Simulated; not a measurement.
# O6WBa2Ni, r2SCAN: a self-consistent calculation at fixed positions

Program: an electronic-structure code (development build), plane waves with its own PAW datasets. The cell is disordered. It was generated, and needn't be a real material.

## Input

Lengths are in Å, energies in eV and positions fractional. Keys for the starting density, mixing and convergence are left out.

```yaml
crystal:
  lattice:
    - [4.94315, -0.204316, -0.788494]
    - [-0.751898, 5.473109, 0.996688]
    - [0.01418, 0.796795, 5.7118]
  atoms:
    - { symbol: O, position: [0.488292, 0.868017, 0.878207] }
    - { symbol: O, position: [0.948296, 0.963112, 0.473971] }
    - { symbol: O, position: [0.75399, 0.389449, 0.858737] }
    - { symbol: O, position: [0.278396, 0.928122, 0.579925] }
    - { symbol: O, position: [0.593092, 0.097937, 0.623905] }
    - { symbol: O, position: [0.071319, 0.419004, 0.01488] }
    - { symbol: W, position: [0.595489, 0.134056, 0.217736] }
    - { symbol: Ba, position: [0.021008, 0.967859, 0.930686] }
    - { symbol: Ba, position: [0.018501, 0.514655, 0.473018] }
    - { symbol: Ni, position: [0.589985, 0.703038, 0.639565] }
kpoints:
  mp_grid: { grid: [4, 4, 4], shift: [0.5, 0.0, 0.0] }
magnetization:
  spin_polarized: false
scf:
  occupations: { method: methfessel_paxton, width: 0.0134 }
  lower_state_search: "off"
hamiltonian:
  pseudopotentials: { kind: paw }
  xc: r2scan
basis:
  ecutwfc: 500
```

## Result

- Free energy: -31566.5189 eV per cell, -3156.6519 eV per atom (its zero depends on the PAW datasets)
- Energy extrapolated to zero smearing: -31566.5189 eV per cell
- Valence electrons: 88
- k-points at the start of the run: 32
- Spin: not polarised

Electrons near each atom are the smooth valence density's integral over a sphere (radii in Å: O 0.95, W 1.40, Ba 1.40, Ni 1.38). The spheres may overlap, only waves up to 11 Å⁻¹ are summed, and the values aren't ionic charges.

| Atom | Electrons |
|---|---|
| O 1 | 5.56 |
| O 2 | 5.61 |
| O 3 | 5.56 |
| O 4 | 5.56 |
| O 5 | 5.59 |
| O 6 | 5.47 |
| W 7 | 11.98 |
| Ba 8 | 7.50 |
| Ba 9 | 7.45 |
| Ni 10 | 17.68 |

Long-wave Fourier components of the smooth valence density, as its integral over the cell times exp(-iG·r), in electrons:

| h k l | d, Å | Re | Im |
|---|---|---|---|
| 0 0 1 | 5.453 | -9.88 | 16.4 |
| 0 1 0 | 5.268 | 11.9 | 7.71 |
| 1 0 0 | 4.882 | -10.4 | 15.1 |
| 0 1 1 | 4.489 | -19.9 | -15.9 |
| 1 -1 0 | 3.907 | -10.5 | 6.39 |
| 1 0 -1 | 3.842 | 10.3 | 6.03 |
| 1 -1 -1 | 3.745 | -0.74 | -10.3 |
| 1 0 1 | 3.462 | 1.85 | -11.8 |
| 0 1 -1 | 3.339 | 12.5 | -9.52 |
| 1 1 0 | 3.325 | -5.61 | -9.82 |
| 1 1 1 | 2.990 | 21.5 | 2.56 |
| 1 -1 1 | 2.806 | -12.8 | 6.60 |
| 0 1 2 | 2.768 | 6.67 | 2.01 |
| 0 0 2 | 2.726 | 5.68 | -10.9 |

This state isn't known to be the ground state.
